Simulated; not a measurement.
# Ba2Y2Ag2Te6, r2SCAN: a self-consistent calculation at fixed positions

Program: an electronic-structure code (development build), plane waves with its own PAW datasets. The cell is strained, with displaced atoms. It was generated, and needn't be a real material.

## Input

Lengths are in Å, energies in eV and positions fractional. Keys for the starting density, mixing and convergence are left out.

```yaml
crystal:
  lattice:
    - [4.587575, 0.033411, 0.126465]
    - [2.238358, -7.285184, -0.167813]
    - [-0.320194, -0.352602, -11.536568]
  atoms:
    - { symbol: Ba, position: [0.742109, 0.493743, 0.740511] }
    - { symbol: Ba, position: [0.293999, 0.496538, 0.255588] }
    - { symbol: "Y", position: [0.042756, 0.939297, 0.006783] }
    - { symbol: "Y", position: [0.007586, 0.965477, 0.510622] }
    - { symbol: Ag, position: [0.475393, 0.131839, 0.767431] }
    - { symbol: Ag, position: [0.50404, 0.911339, 0.250959] }
    - { symbol: Te, position: [0.362565, 0.231845, 0.960727] }
    - { symbol: Te, position: [0.645182, 0.696342, 0.461111] }
    - { symbol: Te, position: [0.715435, 0.698862, 0.030687] }
    - { symbol: Te, position: [0.360832, 0.257001, 0.534794] }
    - { symbol: Te, position: [0.115273, 0.86019, 0.717553] }
    - { symbol: Te, position: [0.952464, 0.139366, 0.249272] }
kpoints:
  mp_grid: { grid: [4, 3, 2], shift: [0.0, 0.0, 0.5] }
magnetization:
  spin_polarized: false
scf:
  occupations: { method: cold, width: 0.1177 }
  lower_state_search: "off"
hamiltonian:
  pseudopotentials: { kind: paw }
  xc: r2scan
basis:
  ecutwfc: 500
```

## Result

- Free energy: -76839.8616 eV per cell, -6403.3218 eV per atom (its zero depends on the PAW datasets)
- Energy extrapolated to zero smearing: -76839.8616 eV per cell
- Valence electrons: 176
- k-points at the start of the run: 12
- Spin: not polarised

Electrons near each atom are the smooth valence density's integral over a sphere (radii in Å: Ba 1.40, Y 1.40, Ag 1.40, Te 1.40). The spheres may overlap, only waves up to 11 Å⁻¹ are summed, and the values aren't ionic charges.

| Atom | Electrons |
|---|---|
| Ba 1 | 7.32 |
| Ba 2 | 7.32 |
| Y 3 | 8.80 |
| Y 4 | 8.98 |
| Ag 5 | 18.20 |
| Ag 6 | 18.06 |
| Te 7 | 14.30 |
| Te 8 | 14.25 |
| Te 9 | 14.29 |
| Te 10 | 14.22 |
| Te 11 | 14.40 |
| Te 12 | 14.24 |

Long-wave Fourier components of the smooth valence density, as its integral over the cell times exp(-iG·r), in electrons:

| h k l | d, Å | Re | Im |
|---|---|---|---|
| 0 0 1 | 11.507 | -1.97 | 0.24 |
| 0 1 0 | 7.291 | 38.8 | -0.19 |
| 0 1 1 | 6.338 | 14.6 | -2.71 |
| 0 1 -1 | 5.994 | -10.6 | -1.13 |
| 0 0 2 | 5.753 | -7.17 | -1.95 |
| 0 1 2 | 4.658 | -13.6 | 6.03 |
| 0 1 -2 | 4.387 | -25.8 | 9.03 |
| 1 0 0 | 4.387 | -23.4 | -5.62 |
| 1 1 0 | 4.356 | -23.1 | -2.54 |
| 1 0 -1 | 4.199 | -11.2 | 4.47 |
| 1 1 -1 | 4.120 | 13.6 | 1.36 |
| 1 1 1 | 4.029 | -30.1 | 4.06 |
| 1 0 1 | 4.006 | 13.1 | -0.12 |
| 0 0 3 | 3.836 | 3.84 | 4.13 |

This state isn't known to be the ground state.
